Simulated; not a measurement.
# Ti4Cl4O4, a composed functional: a self-consistent calculation at fixed positions

Program: an electronic-structure code (development build), plane waves with its own PAW datasets. The cell is strained, with displaced atoms. It was generated, and needn't be a real material.

## Input

Lengths are in Å, energies in eV and positions fractional. Keys for the starting density, mixing and convergence are left out.

```yaml
crystal:
  lattice:
    - [3.763816, -0.007134, -0.025001]
    - [-0.012725, 6.749626, 0.033778]
    - [-0.05297, 0.040124, 7.964451]
  atoms:
    - { symbol: Ti, position: [0.050902, 0.238165, 0.139674] }
    - { symbol: Ti, position: [0.036386, 0.754764, 0.101401] }
    - { symbol: Ti, position: [0.497469, 0.017805, 0.894467] }
    - { symbol: Ti, position: [0.520168, 0.495672, 0.872454] }
    - { symbol: Cl, position: [0.005608, 0.02546, 0.338778] }
    - { symbol: Cl, position: [0.983354, 0.48915, 0.317412] }
    - { symbol: Cl, position: [0.477305, 0.263191, 0.701705] }
    - { symbol: Cl, position: [0.450667, 0.739082, 0.676198] }
    - { symbol: O, position: [0.991535, 0.001616, 0.923135] }
    - { symbol: O, position: [0.02266, 0.506048, 0.917796] }
    - { symbol: O, position: [0.483468, 0.246971, 0.067866] }
    - { symbol: O, position: [0.50122, 0.779749, 0.059695] }
kpoints:
  mp_grid: { grid: [5, 3, 3], shift: [0.0, 0.5, 0.5] }
magnetization:
  spin_polarized: false
scf:
  occupations: { method: fermi_dirac }
  lower_state_search: "off"
hamiltonian:
  pseudopotentials: { kind: paw }
  xc: { exchange: { rpbe: 0.54, slater: 0.46 }, correlation: lyp }
basis:
  ecutwfc: 420
```

## Result

- Free energy: -16366.1823 eV per cell, -1363.8485 eV per atom (its zero depends on the PAW datasets)
- Energy extrapolated to zero smearing: -16366.0372 eV per cell
- Valence electrons: 100
- k-points at the start of the run: 23
- Spin: not polarised

Electrons near each atom are the smooth valence density's integral over a sphere (radii in Å: Ti 1.40, Cl 1.28, O 0.95). The spheres may overlap, only waves up to 11 Å⁻¹ are summed, and the values aren't ionic charges.

| Atom | Electrons |
|---|---|
| Ti 1 | 11.91 |
| Ti 2 | 11.49 |
| Ti 3 | 11.78 |
| Ti 4 | 11.78 |
| Cl 5 | 6.31 |
| Cl 6 | 6.29 |
| Cl 7 | 6.45 |
| Cl 8 | 6.26 |
| O 9 | 5.77 |
| O 10 | 5.73 |
| O 11 | 5.80 |
| O 12 | 5.79 |

Long-wave Fourier components of the smooth valence density, as its integral over the cell times exp(-iG·r), in electrons:

| h k l | d, Å | Re | Im |
|---|---|---|---|
| 0 0 1 | 7.964 | 41.9 | 1.30 |
| 0 1 0 | 6.749 | 1.22 | -2.71 |
| 0 1 1 | 5.175 | 0.36 | -2.25 |
| 0 1 -1 | 5.124 | 4.39 | 3.24 |
| 0 0 2 | 3.982 | 3.37 | 2.86 |
| 1 0 0 | 3.764 | -0.34 | -6.31 |
| 0 1 2 | 3.445 | 6.73 | 4.41 |
| 1 0 -1 | 3.420 | -0.31 | 24.6 |
| 0 1 -2 | 3.415 | 2.35 | 6.31 |
| 1 0 1 | 3.385 | -3.67 | -29.6 |
| 0 2 0 | 3.375 | 0.09 | -1.55 |
| 1 -1 0 | 3.292 | 0.94 | -1.54 |
| 1 1 0 | 3.282 | -0.12 | -0.13 |
| 0 2 1 | 3.118 | -0.25 | 14.8 |

This state isn't known to be the ground state.
